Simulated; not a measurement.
# Mn2Eu2Ge2, a composed functional: a self-consistent calculation at fixed positions

Program: an electronic-structure code (development build), plane waves with its own PAW datasets. The cell is a known structure type with other elements put in, at an estimated volume. It was generated, and needn't be a real material.

## Input

Lengths are in Å, energies in eV and positions fractional. Keys for the starting density, mixing and convergence are left out.

```yaml
crystal:
  lattice:
    - [4.264038, 0.0, 0.0]
    - [0.0, 4.264038, 0.0]
    - [0.0, 0.0, 7.648337]
  atoms:
    - { symbol: Mn, position: [0.0, 0.0, 0.0], spin: 4.5 }
    - { symbol: Mn, position: [0.5, 0.5, 0.0], spin: -4.5 }
    - { symbol: Eu, position: [0.5, 0.0, 0.644], spin: 7.0 }
    - { symbol: Eu, position: [0.0, 0.5, 0.356], spin: -7.0 }
    - { symbol: Ge, position: [0.5, 0.0, 0.188] }
    - { symbol: Ge, position: [0.0, 0.5, 0.812] }
kpoints:
  mp_grid: { grid: [4, 4, 3], shift: [0, 0, 0] }
magnetization:
  spin_polarized: true
scf:
  occupations: { method: gaussian, width: 0.0301 }
hamiltonian:
  pseudopotentials: { kind: paw }
  xc:
    exchange: pbe
    correlation: pbe
    exx: { coeff: 0.456, omega: 0.289 }
basis:
  ecutwfc: 420
```

## Result

- Free energy: -33934.3124 eV per cell, -5655.7187 eV per atom (its zero depends on the PAW datasets)
- Energy extrapolated to zero smearing: -33934.3123 eV per cell
- Valence electrons: 92
- k-points at the start of the run: 18
- Spin: collinear
- Total spin moment of the cell: about 0.0 μB

Electrons near each atom are the smooth valence density's integral over a sphere (radii in Å: Mn 1.40, Eu 1.40, Ge 1.40). The spheres may overlap, only waves up to 11 Å⁻¹ are summed, and the values aren't ionic charges. The spin moments are the program's own, from other spheres that don't overlap.

| Atom | Electrons | Spin moment, μB |
|---|---|---|
| Mn 1 | 14.22 | 4.34 |
| Mn 2 | 14.22 | -4.34 |
| Eu 3 | 14.89 | 6.99 |
| Eu 4 | 14.89 | -6.99 |
| Ge 5 | 13.20 | 0.01 |
| Ge 6 | 13.20 | -0.01 |

Long-wave Fourier components of the smooth valence density, as its integral over the cell times exp(-iG·r), in electrons:

| h k l | d, Å | Re | Im |
|---|---|---|---|
| 0 0 1 | 7.648 | 19.2 | 0.00 |
| 0 0 2 | 3.824 | 1.79 | 0.00 |
| 0 1 1 | 3.724 | 0.00 | -2.17 |
| 0 1 -1 | 3.724 | 0.00 | 2.17 |
| 1 0 1 | 3.724 | 0.00 | 2.19 |
| 1 0 -1 | 3.724 | 0.00 | -2.19 |
| 1 1 0 | 3.015 | -18.6 | 0.00 |
| 1 -1 0 | 3.015 | -18.6 | 0.00 |
| 0 1 2 | 2.847 | 0.00 | -31.4 |
| 0 1 -2 | 2.847 | 0.00 | 31.4 |
| 1 0 2 | 2.847 | 0.00 | 31.4 |
| 1 0 -2 | 2.847 | 0.00 | -31.4 |
| 1 1 1 | 2.805 | 24.3 | 0.00 |
| 1 1 -1 | 2.805 | 24.3 | 0.00 |

This state isn't known to be the ground state.
